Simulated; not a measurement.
# Au3RbSe2, LDA: a self-consistent calculation at fixed positions

Program: an electronic-structure code (development build), plane waves with its own PAW datasets. The cell matches entry 1510509 of the Crystallography Open Database, at 1.047 times its volume per atom.

## Input

Lengths are in Å, energies in eV and positions fractional. Keys for the starting density, mixing and convergence are left out.

```yaml
crystal:
  lattice:
    - [6.207014, 0.0, 0.0]
    - [-3.103507, 5.375435, 0.0]
    - [0.0, 0.0, 5.30521]
  atoms:
    - { symbol: Au, position: [0.5, 0.0, 0.0] }
    - { symbol: Au, position: [0.0, 0.5, 0.0] }
    - { symbol: Au, position: [0.5, 0.5, 0.0] }
    - { symbol: Rb, position: [0.0, 0.0, 0.5] }
    - { symbol: Se, position: [0.6667, 0.3333, 0.325] }
    - { symbol: Se, position: [0.3333, 0.6667, 0.675] }
kpoints:
  mp_grid: { grid: [4, 4, 4], shift: [0.0, 0.0, 0.5] }
magnetization:
  spin_polarized: false
scf:
  occupations: { method: fermi_dirac }
  lower_state_search: "off"
hamiltonian:
  pseudopotentials: { kind: paw }
  xc: lda
basis:
  ecutwfc: 420
```

## Result

- Free energy: -52533.9208 eV per cell, -8755.6535 eV per atom (its zero depends on the PAW datasets)
- Energy extrapolated to zero smearing: -52533.9207 eV per cell
- Valence electrons: 98
- k-points at the start of the run: 20
- Spin: not polarised

Electrons near each atom are the smooth valence density's integral over a sphere (radii in Å: Au 1.40, Rb 1.40, Se 1.40). The spheres may overlap, only waves up to 11 Å⁻¹ are summed, and the values aren't ionic charges.

| Atom | Electrons |
|---|---|
| Au 1 | 17.83 |
| Au 2 | 17.83 |
| Au 3 | 17.83 |
| Rb 4 | 7.43 |
| Se 5 | 15.09 |
| Se 6 | 15.09 |

Long-wave Fourier components of the smooth valence density, as its integral over the cell times exp(-iG·r), in electrons:

| h k l | d, Å | Re | Im |
|---|---|---|---|
| 1 0 0 | 5.375 | -23.5 | 0.00 |
| 0 1 0 | 5.375 | -23.5 | 0.00 |
| 1 -1 0 | 5.375 | -23.5 | 0.00 |
| 0 0 1 | 5.305 | 29.0 | 0.00 |
| 1 0 1 | 3.776 | 5.43 | 0.00 |
| 1 0 -1 | 3.776 | -32.5 | 0.00 |
| 0 1 1 | 3.776 | -32.5 | 0.00 |
| 0 1 -1 | 3.776 | 5.43 | 0.00 |
| 1 -1 1 | 3.776 | -32.4 | 0.00 |
| 1 -1 -1 | 3.776 | 5.42 | 0.00 |
| 1 1 0 | 3.103 | 14.3 | 0.00 |
| 1 -2 0 | 3.103 | 14.3 | 0.00 |
| 2 -1 0 | 3.103 | 14.3 | 0.00 |
| 2 0 0 | 2.688 | 25.1 | 0.00 |

This state isn't known to be the ground state.
